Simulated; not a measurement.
# PrPt5, r2SCAN: a self-consistent calculation at fixed positions

Program: an electronic-structure code (development build), plane waves with its own PAW datasets. The cell is strained, with displaced atoms. It was generated, and needn't be a real material.

## Input

Lengths are in Å, energies in eV and positions fractional. Keys for the starting density, mixing and convergence are left out.

```yaml
crystal:
  lattice:
    - [2.773828, 4.874265, 0.035587]
    - [-2.71876, 4.842472, 0.04113]
    - [-0.004545, 0.036317, 4.31715]
  atoms:
    - { symbol: Pr, position: [0.007198, 0.977595, 0.969913] }
    - { symbol: Pt, position: [0.493949, 0.492297, 0.539253] }
    - { symbol: Pt, position: [0.512444, 0.981341, 0.4477] }
    - { symbol: Pt, position: [0.955148, 0.521239, 0.490413] }
    - { symbol: Pt, position: [0.409316, 0.278639, 0.968539] }
    - { symbol: Pt, position: [0.691251, 0.659409, 0.004298] }
kpoints:
  mp_grid: { grid: [4, 4, 4], shift: [0.5, 0.5, 0.0] }
magnetization:
  spin_polarized: false
scf:
  occupations: { method: fermi_dirac }
  lower_state_search: standard
hamiltonian:
  pseudopotentials: { kind: paw }
  xc: r2scan
basis:
  ecutwfc: 500
```

## Result

- Free energy: -69633.7940 eV per cell, -11605.6323 eV per atom (its zero depends on the PAW datasets)
- Energy extrapolated to zero smearing: -69633.5693 eV per cell
- Valence electrons: 103
- k-points at the start of the run: 32
- Spin: not polarised

Electrons near each atom are the smooth valence density's integral over a sphere (radii in Å: Pr 1.40, Pt 1.40). The spheres may overlap, only waves up to 11 Å⁻¹ are summed, and the values aren't ionic charges.

| Atom | Electrons |
|---|---|
| Pr 1 | 10.29 |
| Pt 2 | 17.17 |
| Pt 3 | 17.27 |
| Pt 4 | 17.18 |
| Pt 5 | 17.25 |
| Pt 6 | 17.29 |

Long-wave Fourier components of the smooth valence density, as its integral over the cell times exp(-iG·r), in electrons:

| h k l | d, Å | Re | Im |
|---|---|---|---|
| 1 1 0 | 4.858 | -19.9 | 1.15 |
| 1 0 0 | 4.805 | -23.9 | 10.0 |
| 0 1 0 | 4.758 | -16.3 | 2.10 |
| 0 0 1 | 4.317 | -4.85 | 2.00 |
| 1 1 1 | 3.253 | 3.07 | 10.7 |
| 1 0 1 | 3.221 | 5.42 | 0.38 |
| 0 1 1 | 3.213 | 12.4 | -7.80 |
| 1 0 -1 | 3.201 | 1.06 | 1.23 |
| 1 1 -1 | 3.201 | 8.90 | -4.76 |
| 0 1 -1 | 3.181 | 6.34 | 2.04 |
| 2 1 0 | 2.804 | 13.7 | -14.2 |
| 1 2 0 | 2.776 | 14.6 | -0.17 |
| 1 -1 0 | 2.746 | 12.1 | -12.3 |
| 2 2 0 | 2.429 | 20.2 | 7.57 |

This state isn't known to be the ground state.
